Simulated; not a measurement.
# BiO8Be2Ag, a composed functional: a self-consistent calculation at fixed positions

Program: an electronic-structure code (development build), plane waves with its own PAW datasets. The cell is a known structure type with other elements put in, at an estimated volume, with no exact symmetry. It was generated, and needn't be a real material.

## Input

Lengths are in Å, energies in eV and positions fractional. Keys for the starting density, mixing and convergence are left out.

```yaml
crystal:
  lattice:
    - [-0.08570324, 5.04937267, -0.01053188]
    - [4.91013307, -0.08570324, 0.072645]
    - [2.32750331, 2.49411553, -5.99895724]
  atoms:
    - { symbol: Bi, position: [0.50065, 0.474701, 0.022086] }
    - { symbol: O, position: [0.184425, 0.360802, 0.845781] }
    - { symbol: O, position: [0.654299, 0.046366, 0.138441] }
    - { symbol: O, position: [0.926958, 0.838037, 0.874597] }
    - { symbol: O, position: [0.187153, 0.799273, 0.166868] }
    - { symbol: Be, position: [0.011541, 0.014362, 0.001136] }
    - { symbol: O, position: [0.741372, 0.42604, 0.6454] }
    - { symbol: O, position: [0.59167, 0.394643, 0.335541] }
    - { symbol: O, position: [0.556803, 0.924819, 0.679493] }
    - { symbol: O, position: [0.084906, 0.221644, 0.315753] }
    - { symbol: Ag, position: [0.244096, 0.745011, 0.480882] }
    - { symbol: Be, position: [0.735109, 0.249103, 0.505039] }
kpoints:
  mp_grid: { grid: [4, 4, 3], shift: [0.5, 0.5, 0.0] }
magnetization:
  spin_polarized: false
scf:
  occupations: { method: fermi_dirac }
  lower_state_search: "off"
hamiltonian:
  pseudopotentials: { kind: paw }
  xc:
    exchange: { pbe: { weight: 1.0, kappa: 0.724, mu: 0.1229 } }
    correlation: { pbe: { weight: 1.0, beta: 0.051 } }
basis:
  ecutwfc: 420
```

## Result

- Free energy: -24400.0388 eV per cell, -2033.3366 eV per atom (its zero depends on the PAW datasets)
- Energy extrapolated to zero smearing: -24399.7984 eV per cell
- Valence electrons: 86
- k-points at the start of the run: 24
- Spin: not polarised

Electrons near each atom are the smooth valence density's integral over a sphere (radii in Å: Bi 1.40, O 0.95, Be 1.31, Ag 1.40). The spheres may overlap, only waves up to 11 Å⁻¹ are summed, and the values aren't ionic charges.

| Atom | Electrons |
|---|---|
| Bi 1 | 12.51 |
| O 2 | 5.40 |
| O 3 | 5.41 |
| O 4 | 5.43 |
| O 5 | 5.39 |
| Be 6 | 3.76 |
| O 7 | 5.45 |
| O 8 | 5.46 |
| O 9 | 5.36 |
| O 10 | 5.39 |
| Ag 11 | 17.62 |
| Be 12 | 4.60 |

Long-wave Fourier components of the smooth valence density, as its integral over the cell times exp(-iG·r), in electrons:

| h k l | d, Å | Re | Im |
|---|---|---|---|
| 0 0 1 | 6.028 | -2.07 | -4.61 |
| 1 0 1 | 4.661 | -10.1 | 11.2 |
| 1 0 0 | 4.650 | -8.49 | -10.2 |
| 0 1 0 | 4.591 | -7.30 | 8.21 |
| 0 1 1 | 4.500 | -5.03 | -10.8 |
| 1 -1 0 | 3.580 | -6.58 | -1.74 |
| 1 1 1 | 3.459 | -7.24 | -2.41 |
| 0 1 -1 | 3.154 | 1.17 | -6.71 |
| 1 0 2 | 3.149 | 4.10 | 1.26 |
| 1 0 -1 | 3.139 | 2.84 | 6.28 |
| 1 -1 1 | 3.110 | 19.5 | 4.07 |
| 0 1 2 | 3.066 | -4.53 | 7.97 |
| 1 -1 -1 | 3.047 | 24.0 | -0.56 |
| 1 1 0 | 3.024 | 21.2 | 4.15 |

This state isn't known to be the ground state.
